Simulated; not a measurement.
# BaTb2VO5, a composed functional: a self-consistent calculation at fixed positions

Program: an electronic-structure code (development build), plane waves with its own PAW datasets. The cell is a known structure type with other elements put in, then strained and with its atoms displaced. It was generated, and needn't be a real material.

## Input

Lengths are in Å, energies in eV and positions fractional. Keys for the starting density, mixing and convergence are left out.

```yaml
crystal:
  lattice:
    - [0.030509, 6.075022, -0.175212]
    - [3.872677, 0.019939, -0.031778]
    - [1.999428, 3.219848, -5.884462]
  atoms:
    - { symbol: Ba, position: [0.496714, 0.028478, 0.026105] }
    - { symbol: Tb, position: [0.219125, 0.225101, 0.600601], spin: 6.0 }
    - { symbol: Tb, position: [0.830795, 0.750796, 0.389604], spin: 6.0 }
    - { symbol: V, position: [0.006756, 0.513627, 0.992473], spin: 2.0 }
    - { symbol: O, position: [0.405957, 0.571949, 0.669435] }
    - { symbol: O, position: [0.925869, 0.630221, 0.686627] }
    - { symbol: O, position: [0.62761, 0.382572, 0.272349] }
    - { symbol: O, position: [0.11256, 0.337521, 0.299987] }
    - { symbol: O, position: [0.020076, 0.040514, 0.983843] }
kpoints:
  mp_grid: { grid: [4, 5, 3], shift: [0.5, 0.0, 0.0] }
magnetization:
  spin_polarized: true
scf:
  occupations: { method: fermi_dirac }
hamiltonian:
  pseudopotentials: { kind: paw }
  xc:
    exchange: { pbe: { weight: 1.0, kappa: 0.485, mu: 0.1638 } }
    correlation: { pbesol: 1.0 }
basis:
  ecutwfc: 420
```

## Result

- Free energy: -31381.9322 eV per cell, -3486.8814 eV per atom (its zero depends on the PAW datasets)
- Energy extrapolated to zero smearing: -31381.7396 eV per cell
- Valence electrons: 91
- k-points at the start of the run: 30
- Spin: collinear
- Total spin moment of the cell: about 9.2 μB

Electrons near each atom are the smooth valence density's integral over a sphere (radii in Å: Ba 1.40, Tb 1.40, V 1.40, O 0.95). The spheres may overlap, only waves up to 11 Å⁻¹ are summed, and the values aren't ionic charges. The spin moments are the program's own, from other spheres that don't overlap.

| Atom | Electrons | Spin moment, μB |
|---|---|---|
| Ba 1 | 7.36 | -0.02 |
| Tb 2 | 17.06 | 5.65 |
| Tb 3 | 16.89 | 5.65 |
| V 4 | 12.63 | -1.54 |
| O 5 | 5.67 | 0.01 |
| O 6 | 5.59 | 0.01 |
| O 7 | 5.62 | -0.01 |
| O 8 | 5.60 | 0.01 |
| O 9 | 5.80 | -0.01 |

Long-wave Fourier components of the smooth valence density, as its integral over the cell times exp(-iG·r), in electrons:

| h k l | d, Å | Re | Im |
|---|---|---|---|
| 0 0 1 | 5.773 | -9.00 | -1.67 |
| 1 0 1 | 5.505 | 20.0 | 1.17 |
| 1 0 0 | 5.246 | 21.1 | -3.19 |
| 0 1 1 | 3.689 | 6.58 | -2.10 |
| 0 1 0 | 3.654 | -12.2 | -2.94 |
| 1 0 2 | 3.340 | -11.3 | 4.69 |
| 1 1 1 | 3.278 | 12.4 | -1.36 |
| 1 -1 0 | 3.250 | 17.2 | -6.56 |
| 1 0 -1 | 3.167 | -11.9 | 1.94 |
| 2 0 1 | 3.033 | 20.7 | -5.89 |
| 1 1 2 | 2.908 | -18.6 | -0.78 |
| 0 0 2 | 2.886 | 7.55 | -2.15 |
| 1 -1 1 | 2.854 | -27.6 | 3.36 |
| 1 -1 -1 | 2.811 | -20.3 | 1.55 |

This state isn't known to be the ground state. An open f shell has many self-consistent states, and a run often ends in a higher one.
